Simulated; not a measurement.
# As4Mg2Mn4, PBE with spin-orbit coupling: a self-consistent calculation at fixed positions

Program: an electronic-structure code (development build), plane waves with its own PAW datasets. The cell is a known structure type with other elements put in, then strained and with its atoms displaced. It was generated, and needn't be a real material.

## Input

Lengths are in Å, energies in eV and positions fractional. Keys for the starting density, mixing and convergence are left out.

```yaml
crystal:
  lattice:
    - [6.580668, 0.012361, -0.022503]
    - [0.012361, 6.617689, -0.036521]
    - [-0.013218, -0.021452, 3.891819]
  atoms:
    - { symbol: As, position: [0.120538, 0.638038, 0.508241] }
    - { symbol: As, position: [0.374492, 0.117808, 0.514355] }
    - { symbol: As, position: [0.870125, 0.370762, 0.492783] }
    - { symbol: As, position: [0.629059, 0.878646, 0.492947] }
    - { symbol: Mg, position: [0.009715, 0.979949, 0.508634] }
    - { symbol: Mg, position: [0.497423, 0.495061, 0.462386] }
    - { symbol: Mn, position: [0.169674, 0.319165, 0.000674] }
    - { symbol: Mn, position: [0.67367, 0.17776, 0.995062] }
    - { symbol: Mn, position: [0.819545, 0.680937, 0.016202] }
    - { symbol: Mn, position: [0.322946, 0.812176, 0.997952] }
kpoints:
  mp_grid: { grid: [3, 3, 5], shift: [0.0, 0.5, 0.5] }
magnetization:
  noncollinear: true
  spin_orbit: true
scf:
  occupations: { method: fermi_dirac, width: 0.0138 }
hamiltonian:
  pseudopotentials: { kind: paw_fr }
  xc: pbe
basis:
  ecutwfc: 420
```

## Result

- Free energy: -38862.2385 eV per cell, -3886.2238 eV per atom (its zero depends on the PAW datasets)
- Energy extrapolated to zero smearing: -38862.2281 eV per cell
- Valence electrons: 140
- k-points at the start of the run: 23
- Spin: spinor wavefunctions, with every site's spin moment under 0.01 μB

Electrons near each atom are the smooth valence density's integral over a sphere (radii in Å: As 1.40, Mg 1.40, Mn 1.40). The spheres may overlap, only waves up to 11 Å⁻¹ are summed, and the values aren't ionic charges.

| Atom | Electrons |
|---|---|
| As 1 | 14.28 |
| As 2 | 14.29 |
| As 3 | 14.20 |
| As 4 | 14.30 |
| Mg 5 | 9.21 |
| Mg 6 | 9.10 |
| Mn 7 | 14.13 |
| Mn 8 | 14.19 |
| Mn 9 | 14.20 |
| Mn 10 | 14.21 |

Long-wave Fourier components of the smooth valence density, as its integral over the cell times exp(-iG·r), in electrons:

| h k l | d, Å | Re | Im |
|---|---|---|---|
| 0 1 0 | 6.617 | 1.35 | 1.95 |
| 1 0 0 | 6.580 | 0.28 | 0.36 |
| 1 1 0 | 4.675 | -16.1 | 0.77 |
| 1 -1 0 | 4.657 | -18.3 | -2.03 |
| 0 0 1 | 3.892 | -14.2 | -1.57 |
| 0 1 -1 | 3.371 | -2.99 | -4.29 |
| 1 0 -1 | 3.360 | -3.00 | -1.02 |
| 1 0 1 | 3.340 | 2.18 | 1.26 |
| 0 1 1 | 3.338 | -0.44 | 2.13 |
| 0 2 0 | 3.309 | -15.3 | 1.57 |
| 2 0 0 | 3.290 | -12.0 | -1.82 |
| 1 1 -1 | 3.010 | -1.66 | -0.61 |
| 1 -1 1 | 2.991 | -0.72 | 0.89 |
| 1 -1 -1 | 2.982 | -2.06 | 6.02 |

This state isn't known to be the ground state.
